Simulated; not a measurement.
# SiOH4, a composed functional: a self-consistent calculation at fixed positions

Program: an electronic-structure code (development build), plane waves with its own PAW datasets. The system is an isolated atom, molecule or cluster in a periodic box.

## Input

Lengths are in Å, energies in eV and positions fractional. Keys for the starting density, mixing and convergence are left out.

```yaml
crystal:
  lattice:
    - [10.975796, 0.0, 0.0]
    - [0.0, 10.238911, 0.0]
    - [0.0, 0.0, 10.177779]
  atoms:
    - { symbol: Si, position: [0.440301911, 0.517595992, 0.491170593] }
    - { symbol: O, position: [0.56341437, 0.604689314, 0.538184303] }
    - { symbol: H, position: [0.372311584, 0.585423228, 0.397685086] }
    - { symbol: H, position: [0.368770592, 0.479637298, 0.602314914] }
    - { symbol: H, position: [0.477008059, 0.395310686, 0.42594337] }
    - { symbol: H, position: [0.631229408, 0.553774456, 0.506848849] }
kpoints:
  mp_grid: { grid: [1, 1, 1], shift: [0.0, 0.0, 0.0] }
magnetization:
  spin_polarized: false
scf:
  occupations: { method: fermi_dirac }
  lower_state_search: "off"
hamiltonian:
  pseudopotentials: { kind: paw }
  xc: { exchange: r2scan, correlation: pbe }
basis:
  ecutwfc: 500
```

## Result

- Free energy: -1272.2822 eV per cell, -212.0470 eV per atom (its zero depends on the PAW datasets)
- Energy extrapolated to zero smearing: -1272.2822 eV per cell
- Valence electrons: 14
- k-points at the start of the run: 1
- Spin: not polarised

Electrons near each atom are the smooth valence density's integral over a sphere (radii in Å: Si 1.40, O 0.95, H 0.66). The spheres may overlap, only waves up to 11 Å⁻¹ are summed, and the values aren't ionic charges.

| Atom | Electrons |
|---|---|
| Si 1 | 4.74 |
| O 2 | 5.96 |
| H 3 | 0.80 |
| H 4 | 0.77 |
| H 5 | 0.75 |
| H 6 | 1.07 |

Long-wave Fourier components of the smooth valence density, as its integral over the cell times exp(-iG·r), in electrons:

| h k l | d, Å | Re | Im |
|---|---|---|---|
| 1 0 0 | 10.976 | -11.8 | 0.08 |
| 0 1 0 | 10.239 | -11.5 | 4.15 |
| 0 0 1 | 10.178 | -12.6 | 0.86 |
| 1 1 0 | 7.487 | 8.34 | -3.27 |
| 1 -1 0 | 7.487 | 11.0 | 3.75 |
| 1 0 1 | 7.463 | 9.92 | -1.12 |
| 1 0 -1 | 7.463 | 11.4 | 0.33 |
| 0 1 1 | 7.218 | 9.58 | -4.60 |
| 0 1 -1 | 7.218 | 11.1 | -3.15 |
| 1 1 1 | 6.031 | -6.12 | 3.36 |
| 1 1 -1 | 6.031 | -8.70 | 3.36 |
| 1 -1 1 | 6.031 | -10.3 | -2.04 |
| 1 -1 -1 | 6.031 | -9.72 | -4.42 |
| 2 0 0 | 5.488 | 6.64 | -0.93 |

This state isn't known to be the ground state.
